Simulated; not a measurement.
# NO2, PBE: a self-consistent calculation at fixed positions

Program: an electronic-structure code (development build), plane waves with its own PAW datasets. The system is an isolated atom, molecule or cluster in a periodic box.

## Input

Lengths are in Å, energies in eV and positions fractional. Keys for the starting density, mixing and convergence are left out.

```yaml
crystal:
  lattice:
    - [10.991207, 0.0, 0.0]
    - [0.0, 10.991207, 0.0]
    - [0.0, 0.0, 10.991207]
  atoms:
    - { symbol: "N", position: [0.5, 0.5, 0.5], spin: 1.0 }
    - { symbol: O, position: [0.5, 0.5, 0.618200278], spin: 0.0 }
    - { symbol: O, position: [0.5, 0.5, 0.381799722], spin: 0.0 }
kpoints:
  mp_grid: { grid: [1, 1, 1], shift: [0.0, 0.0, 0.0] }
magnetization:
  spin_polarized: true
scf:
  occupations: { method: fermi_dirac, width: 0.0349 }
hamiltonian:
  pseudopotentials: { kind: paw }
  xc: pbe
basis:
  ecutwfc: 420
```

## Result

- Free energy: -1511.9484 eV per cell, -503.9828 eV per atom (its zero depends on the PAW datasets)
- Energy extrapolated to zero smearing: -1511.9401 eV per cell
- Valence electrons: 17
- k-points at the start of the run: 1 (the crystal's symmetry wasn't imposed)
- Spin: collinear
- Total spin moment of the cell: about 1.0 μB

Electrons near each atom are the smooth valence density's integral over a sphere (radii in Å: N 1.02, O 0.95). The spheres may overlap, only waves up to 11 Å⁻¹ are summed, and the values aren't ionic charges. The spin moments are the program's own, from other spheres that don't overlap.

| Atom | Electrons | Spin moment, μB |
|---|---|---|
| N 1 | 5.53 | 0.31 |
| O 2 | 5.67 | 0.14 |
| O 3 | 5.67 | 0.14 |

Long-wave Fourier components of the smooth valence density, as its integral over the cell times exp(-iG·r), in electrons:

| h k l | d, Å | Re | Im |
|---|---|---|---|
| 0 0 1 | 10.991 | -13.3 | 0.00 |
| 0 1 0 | 10.991 | -16.5 | 0.00 |
| 1 0 0 | 10.991 | -16.5 | 0.00 |
| 0 1 1 | 7.772 | 13.0 | 0.00 |
| 0 1 -1 | 7.772 | 13.0 | 0.00 |
| 1 0 1 | 7.772 | 12.9 | 0.00 |
| 1 0 -1 | 7.772 | 12.9 | 0.00 |
| 1 1 0 | 7.772 | 16.0 | 0.00 |
| 1 -1 0 | 7.772 | 16.0 | 0.00 |
| 1 1 1 | 6.346 | -12.6 | 0.00 |
| 1 1 -1 | 6.346 | -12.6 | 0.00 |
| 1 -1 1 | 6.346 | -12.5 | 0.00 |
| 1 -1 -1 | 6.346 | -12.5 | 0.00 |
| 0 0 2 | 5.496 | 5.03 | 0.00 |

This state isn't known to be the ground state.
